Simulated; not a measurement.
# Cl6N4Ge4, PBE: a self-consistent calculation at fixed positions

Program: an electronic-structure code (development build), plane waves with its own PAW datasets. The cell is a known structure type with other elements put in, then strained and with its atoms displaced. It was generated, and needn't be a real material.

## Input

Lengths are in Å, energies in eV and positions fractional. Keys for the starting density, mixing and convergence are left out.

```yaml
crystal:
  lattice:
    - [8.796849, -0.015329, 0.054581]
    - [-0.006448, 3.737039, -0.008471]
    - [-3.650352, -0.012994, 8.504718]
  atoms:
    - { symbol: Cl, position: [0.023992, 0.264158, 0.186565] }
    - { symbol: Cl, position: [0.970284, 0.77207, 0.836927] }
    - { symbol: "N", position: [0.060125, 0.266552, 0.677372] }
    - { symbol: "N", position: [0.909177, 0.772698, 0.308198] }
    - { symbol: "N", position: [0.191694, 0.240298, 0.003554] }
    - { symbol: "N", position: [0.819028, 0.747163, 0.011319] }
    - { symbol: Ge, position: [0.258849, 0.263134, 0.85465] }
    - { symbol: Ge, position: [0.747741, 0.771069, 0.162274] }
    - { symbol: Ge, position: [0.429083, 0.260713, 0.44223] }
    - { symbol: Ge, position: [0.580776, 0.741054, 0.565188] }
    - { symbol: Cl, position: [0.611818, 0.248851, 0.85552] }
    - { symbol: Cl, position: [0.395165, 0.768993, 0.143047] }
    - { symbol: Cl, position: [0.808556, 0.243741, 0.438878] }
    - { symbol: Cl, position: [0.18751, 0.734208, 0.563496] }
kpoints:
  mp_grid: { grid: [3, 5, 2], shift: [0.0, 0.5, 0.5] }
magnetization:
  spin_polarized: false
scf:
  occupations: { method: gaussian, width: 0.2389 }
  lower_state_search: "off"
hamiltonian:
  pseudopotentials: { kind: paw }
  xc: pbe
basis:
  ecutwfc: 420
```

## Result

- Free energy: -25172.1438 eV per cell, -1798.0103 eV per atom (its zero depends on the PAW datasets)
- Energy extrapolated to zero smearing: -25171.9455 eV per cell
- Valence electrons: 118
- k-points at the start of the run: 15
- Spin: not polarised

Electrons near each atom are the smooth valence density's integral over a sphere (radii in Å: Cl 1.28, N 1.02, Ge 1.40). The spheres may overlap, only waves up to 11 Å⁻¹ are summed, and the values aren't ionic charges.

| Atom | Electrons |
|---|---|
| Cl 1 | 5.96 |
| Cl 2 | 5.95 |
| N 3 | 4.36 |
| N 4 | 4.85 |
| N 5 | 4.58 |
| N 6 | 4.51 |
| Ge 7 | 13.58 |
| Ge 8 | 14.44 |
| Ge 9 | 12.77 |
| Ge 10 | 12.77 |
| Cl 11 | 6.02 |
| Cl 12 | 6.03 |
| Cl 13 | 6.01 |
| Cl 14 | 5.99 |

Long-wave Fourier components of the smooth valence density, as its integral over the cell times exp(-iG·r), in electrons:

| h k l | d, Å | Re | Im |
|---|---|---|---|
| 0 0 1 | 8.527 | -1.85 | -1.17 |
| 1 0 0 | 8.105 | -4.57 | 1.92 |
| 1 0 -1 | 7.511 | -0.83 | -0.68 |
| 1 0 1 | 4.986 | 30.9 | -2.52 |
| 1 0 -2 | 4.577 | -29.2 | -2.79 |
| 2 0 -1 | 4.379 | -39.5 | 0.78 |
| 0 0 2 | 4.264 | 9.78 | -0.41 |
| 2 0 0 | 4.053 | -5.97 | 1.45 |
| 2 0 -2 | 3.755 | 14.2 | 0.11 |
| 0 1 0 | 3.737 | 0.04 | -0.07 |
| 0 1 -1 | 3.428 | -9.87 | 2.41 |
| 0 1 1 | 3.417 | 14.2 | -2.35 |
| 1 -1 0 | 3.400 | 29.2 | 2.16 |
| 1 1 0 | 3.387 | -27.2 | 3.40 |

This state isn't known to be the ground state.
